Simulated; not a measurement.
# PdK2Cl6, PBE with spin-orbit coupling: a self-consistent calculation at fixed positions

Program: an electronic-structure code (development build), plane waves with its own PAW datasets. The cell is a known structure type with other elements put in, at an estimated volume. It was generated, and needn't be a real material.

## Input

Lengths are in Å, energies in eV and positions fractional. Keys for the starting density, mixing and convergence are left out.

```yaml
crystal:
  lattice:
    - [0.0, 4.889565, 4.889565]
    - [4.889565, 0.0, 4.889565]
    - [4.889565, 4.889565, 0.0]
  atoms:
    - { symbol: Pd, position: [0.0, 0.0, 0.0] }
    - { symbol: K, position: [0.25, 0.25, 0.25] }
    - { symbol: K, position: [0.75, 0.75, 0.75] }
    - { symbol: Cl, position: [0.76, 0.24, 0.24] }
    - { symbol: Cl, position: [0.24, 0.76, 0.24] }
    - { symbol: Cl, position: [0.24, 0.76, 0.76] }
    - { symbol: Cl, position: [0.76, 0.24, 0.76] }
    - { symbol: Cl, position: [0.24, 0.24, 0.76] }
    - { symbol: Cl, position: [0.76, 0.76, 0.24] }
kpoints:
  mp_grid: { grid: [3, 3, 3], shift: [0.0, 0.0, 0.0] }
magnetization:
  noncollinear: true
  spin_orbit: true
scf:
  occupations: { method: gaussian, width: 0.023 }
hamiltonian:
  pseudopotentials: { kind: paw_fr }
  xc: pbe
basis:
  ecutwfc: 420
```

## Result

- Free energy: -16538.0448 eV per cell, -1837.5605 eV per atom (its zero depends on the PAW datasets)
- Energy extrapolated to zero smearing: -16538.0448 eV per cell
- Valence electrons: 78
- k-points at the start of the run: 4
- Spin: spinor wavefunctions, with every site's spin moment under 0.01 μB

Electrons near each atom are the smooth valence density's integral over a sphere (radii in Å: Pd 1.40, K 1.40, Cl 1.28). The spheres may overlap, only waves up to 11 Å⁻¹ are summed, and the values aren't ionic charges.

| Atom | Electrons |
|---|---|
| Pd 1 | 17.42 |
| K 2 | 7.80 |
| K 3 | 7.80 |
| Cl 4 | 6.19 |
| Cl 5 | 6.19 |
| Cl 6 | 6.19 |
| Cl 7 | 6.19 |
| Cl 8 | 6.19 |
| Cl 9 | 6.19 |

Long-wave Fourier components of the smooth valence density, as its integral over the cell times exp(-iG·r), in electrons:

| h k l | d, Å | Re | Im |
|---|---|---|---|
| 0 0 1 | 5.646 | 17.7 | 0.00 |
| 0 1 0 | 5.646 | 17.7 | 0.00 |
| 1 0 0 | 5.646 | 17.7 | 0.00 |
| 1 1 1 | 5.646 | 17.7 | 0.00 |
| 0 1 1 | 4.890 | 12.0 | 0.00 |
| 1 0 1 | 4.890 | 12.0 | 0.00 |
| 1 1 0 | 4.890 | 12.0 | 0.00 |
| 0 1 -1 | 3.457 | 15.5 | 0.00 |
| 1 0 -1 | 3.457 | 15.5 | 0.00 |
| 1 1 2 | 3.457 | 15.5 | 0.00 |
| 1 2 1 | 3.457 | 15.5 | 0.00 |
| 1 -1 0 | 3.457 | 15.5 | 0.00 |
| 2 1 1 | 3.457 | 15.5 | 0.00 |
| 0 1 2 | 2.949 | 10.9 | 0.00 |

This state isn't known to be the ground state.
